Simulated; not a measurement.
# Pb4O4H2I2, a composed functional: a self-consistent calculation at fixed positions

Program: an electronic-structure code (development build), plane waves with its own PAW datasets. The cell is disordered. It was generated, and needn't be a real material.

## Input

Lengths are in Å, energies in eV and positions fractional. Keys for the starting density, mixing and convergence are left out.

```yaml
crystal:
  lattice:
    - [6.647678, 0.306844, 0.918465]
    - [0.796204, 6.552049, -1.548958]
    - [0.379256, 0.154199, 6.526076]
  atoms:
    - { symbol: Pb, position: [0.902473, 0.058843, 0.399263] }
    - { symbol: Pb, position: [0.340104, 0.779669, 0.037761] }
    - { symbol: Pb, position: [0.286007, 0.76815, 0.544855] }
    - { symbol: Pb, position: [0.861605, 0.768085, 0.924215] }
    - { symbol: O, position: [0.649252, 0.487829, 0.106128] }
    - { symbol: O, position: [0.276988, 0.381951, 0.661744] }
    - { symbol: O, position: [0.926065, 0.334903, 0.778551] }
    - { symbol: O, position: [0.702319, 0.758825, 0.556506] }
    - { symbol: H, position: [0.13976, 0.193473, 0.895278] }
    - { symbol: H, position: [0.707038, 0.475913, 0.633406] }
    - { symbol: I, position: [0.017548, 0.485341, 0.252012] }
    - { symbol: I, position: [0.533795, 0.16195, 0.85538] }
kpoints:
  mp_grid: { grid: [3, 3, 3], shift: [0.0, 0.0, 0.0] }
magnetization:
  spin_polarized: false
scf:
  occupations: { method: fermi_dirac }
  lower_state_search: "off"
hamiltonian:
  pseudopotentials: { kind: paw }
  xc: { exchange: pbe, correlation: lda }
basis:
  ecutwfc: 420
```

## Result

- Free energy: -65479.1752 eV per cell, -5456.5979 eV per atom (its zero depends on the PAW datasets)
- Energy extrapolated to zero smearing: -65479.0050 eV per cell
- Valence electrons: 116
- k-points at the start of the run: 14
- Spin: not polarised

Electrons near each atom are the smooth valence density's integral over a sphere (radii in Å: Pb 1.40, O 0.95, H 0.66, I 1.40). The spheres may overlap, only waves up to 11 Å⁻¹ are summed, and the values aren't ionic charges.

| Atom | Electrons |
|---|---|
| Pb 1 | 11.81 |
| Pb 2 | 11.89 |
| Pb 3 | 11.84 |
| Pb 4 | 11.82 |
| O 5 | 5.31 |
| O 6 | 5.28 |
| O 7 | 5.26 |
| O 8 | 5.36 |
| H 9 | 0.45 |
| H 10 | 0.44 |
| I 11 | 15.00 |
| I 12 | 14.92 |

Long-wave Fourier components of the smooth valence density, as its integral over the cell times exp(-iG·r), in electrons:

| h k l | d, Å | Re | Im |
|---|---|---|---|
| 0 1 0 | 6.543 | -4.36 | 12.3 |
| 1 0 0 | 6.488 | 7.87 | 2.90 |
| 0 0 1 | 6.242 | 7.20 | 5.91 |
| 0 1 -1 | 5.146 | -10.3 | -10.4 |
| 1 0 1 | 5.115 | -12.0 | -13.9 |
| 1 1 0 | 5.071 | -2.59 | 4.92 |
| 1 -1 0 | 4.251 | -18.3 | 3.71 |
| 1 -1 1 | 4.133 | 2.01 | -14.9 |
| 0 1 1 | 4.073 | 2.87 | 10.0 |
| 1 0 -1 | 4.061 | -10.4 | 23.5 |
| 1 1 -1 | 3.937 | 2.07 | 7.93 |
| 1 1 1 | 3.934 | -19.9 | -2.00 |
| 0 2 0 | 3.271 | -13.3 | 3.37 |
| 2 0 0 | 3.244 | 3.41 | 16.5 |

This state isn't known to be the ground state.
